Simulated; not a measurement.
# Sm3Pd3Hg3, r2SCAN: a self-consistent calculation at fixed positions

Program: an electronic-structure code (development build), plane waves with its own PAW datasets. The cell is strained, with displaced atoms. It was generated, and needn't be a real material.

## Input

Lengths are in Å, energies in eV and positions fractional. Keys for the starting density, mixing and convergence are left out.

```yaml
crystal:
  lattice:
    - [3.939853, 6.692559, 0.010472]
    - [-3.558657, 6.472476, 0.018651]
    - [-0.004089, 0.008406, 3.912052]
  atoms:
    - { symbol: Sm, position: [0.605791, 0.396369, 0.503029] }
    - { symbol: Sm, position: [0.406801, 0.996727, 0.501915] }
    - { symbol: Sm, position: [0.000667, 0.606241, 0.509786] }
    - { symbol: Pd, position: [0.996088, 0.002142, 0.51083] }
    - { symbol: Pd, position: [0.32836, 0.340414, 0.989146] }
    - { symbol: Pd, position: [0.673896, 0.663979, 0.994373] }
    - { symbol: Hg, position: [0.261123, 0.742918, 0.002968] }
    - { symbol: Hg, position: [0.735261, 0.997152, 0.993452] }
    - { symbol: Hg, position: [0.006867, 0.255139, 0.011171] }
kpoints:
  mp_grid: { grid: [3, 3, 5], shift: [0.0, 0.5, 0.5] }
magnetization:
  spin_polarized: false
scf:
  occupations: { method: fermi_dirac }
  lower_state_search: standard
hamiltonian:
  pseudopotentials: { kind: paw }
  xc: r2scan
basis:
  ecutwfc: 500
```

## Result

- Free energy: -87206.5334 eV per cell, -9689.6148 eV per atom (its zero depends on the PAW datasets)
- Energy extrapolated to zero smearing: -87206.2836 eV per cell
- Valence electrons: 162
- k-points at the start of the run: 23
- Spin: not polarised

Electrons near each atom are the smooth valence density's integral over a sphere (radii in Å: Sm 1.40, Pd 1.40, Hg 1.40). The spheres may overlap, only waves up to 11 Å⁻¹ are summed, and the values aren't ionic charges.

| Atom | Electrons |
|---|---|
| Sm 1 | 13.71 |
| Sm 2 | 13.72 |
| Sm 3 | 13.73 |
| Pd 4 | 17.45 |
| Pd 5 | 17.42 |
| Pd 6 | 17.44 |
| Hg 7 | 18.76 |
| Hg 8 | 18.78 |
| Hg 9 | 18.76 |

Long-wave Fourier components of the smooth valence density, as its integral over the cell times exp(-iG·r), in electrons:

| h k l | d, Å | Re | Im |
|---|---|---|---|
| 1 0 0 | 6.677 | 7.64 | 0.52 |
| 1 1 0 | 6.574 | 6.12 | 0.55 |
| 0 1 0 | 6.350 | 7.73 | 0.78 |
| 0 0 1 | 3.912 | 26.6 | 2.67 |
| 2 1 0 | 3.882 | 10.8 | -9.66 |
| 1 -1 0 | 3.744 | 10.7 | 9.54 |
| 1 2 0 | 3.690 | 9.47 | 7.30 |
| 1 0 1 | 3.376 | -7.80 | -1.83 |
| 1 0 -1 | 3.375 | -6.67 | -1.03 |
| 1 1 1 | 3.368 | -10.9 | -1.06 |
| 1 1 -1 | 3.355 | -6.48 | -0.23 |
| 2 0 0 | 3.338 | 0.62 | -1.48 |
| 0 1 1 | 3.337 | -8.52 | 0.60 |
| 0 1 -1 | 3.325 | -7.28 | 0.05 |

This state isn't known to be the ground state.
